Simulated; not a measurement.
# GdSe, PBE: a self-consistent calculation at fixed positions

Program: an electronic-structure code (development build), plane waves with its own PAW datasets. The cell matches entry 9008640 of the Crystallography Open Database, at 0.971 times its volume per atom.

## Input

Lengths are in Å, energies in eV and positions fractional. Keys for the starting density, mixing and convergence are left out.

```yaml
crystal:
  lattice:
    - [0.0, 2.857348, 2.857348]
    - [2.857348, 0.0, 2.857348]
    - [2.857348, 2.857348, 0.0]
  atoms:
    - { symbol: Gd, position: [0.0, 0.0, 0.0] }
    - { symbol: Se, position: [0.5, 0.5, 0.5] }
kpoints:
  mp_grid: { grid: [6, 6, 6], shift: [0.0, 0.0, 0.0] }
magnetization:
  spin_polarized: false
scf:
  occupations: { method: fermi_dirac }
  lower_state_search: "off"
hamiltonian:
  pseudopotentials: { kind: paw }
  xc: pbe
basis:
  ecutwfc: 420
```

## Result

- Free energy: -14798.3198 eV per cell, -7399.1599 eV per atom (its zero depends on the PAW datasets)
- Energy extrapolated to zero smearing: -14797.9144 eV per cell
- Valence electrons: 34
- k-points at the start of the run: 16
- Spin: not polarised

Electrons near each atom are the smooth valence density's integral over a sphere (radii in Å: Gd 1.40, Se 1.40). The spheres may overlap, only waves up to 11 Å⁻¹ are summed, and the values aren't ionic charges.

| Atom | Electrons |
|---|---|
| Gd 1 | 15.92 |
| Se 2 | 15.28 |

Long-wave Fourier components of the smooth valence density, as its integral over the cell times exp(-iG·r), in electrons:

| h k l | d, Å | Re | Im |
|---|---|---|---|
| 0 0 1 | 3.299 | -0.20 | 0.00 |
| 0 1 0 | 3.299 | -0.20 | 0.00 |
| 1 0 0 | 3.299 | -0.20 | 0.00 |
| 1 1 1 | 3.299 | -0.20 | 0.00 |
| 0 1 1 | 2.857 | 20.7 | 0.00 |
| 1 0 1 | 2.857 | 20.7 | 0.00 |
| 1 1 0 | 2.857 | 20.7 | 0.00 |
| 0 1 -1 | 2.021 | 14.6 | 0.00 |
| 1 0 -1 | 2.021 | 14.6 | 0.00 |
| 1 1 2 | 2.021 | 14.6 | 0.00 |
| 1 2 1 | 2.021 | 14.6 | 0.00 |
| 1 -1 0 | 2.021 | 14.6 | 0.00 |
| 2 1 1 | 2.021 | 14.6 | 0.00 |
| 0 1 2 | 1.723 | -1.49 | 0.00 |

This state isn't known to be the ground state.
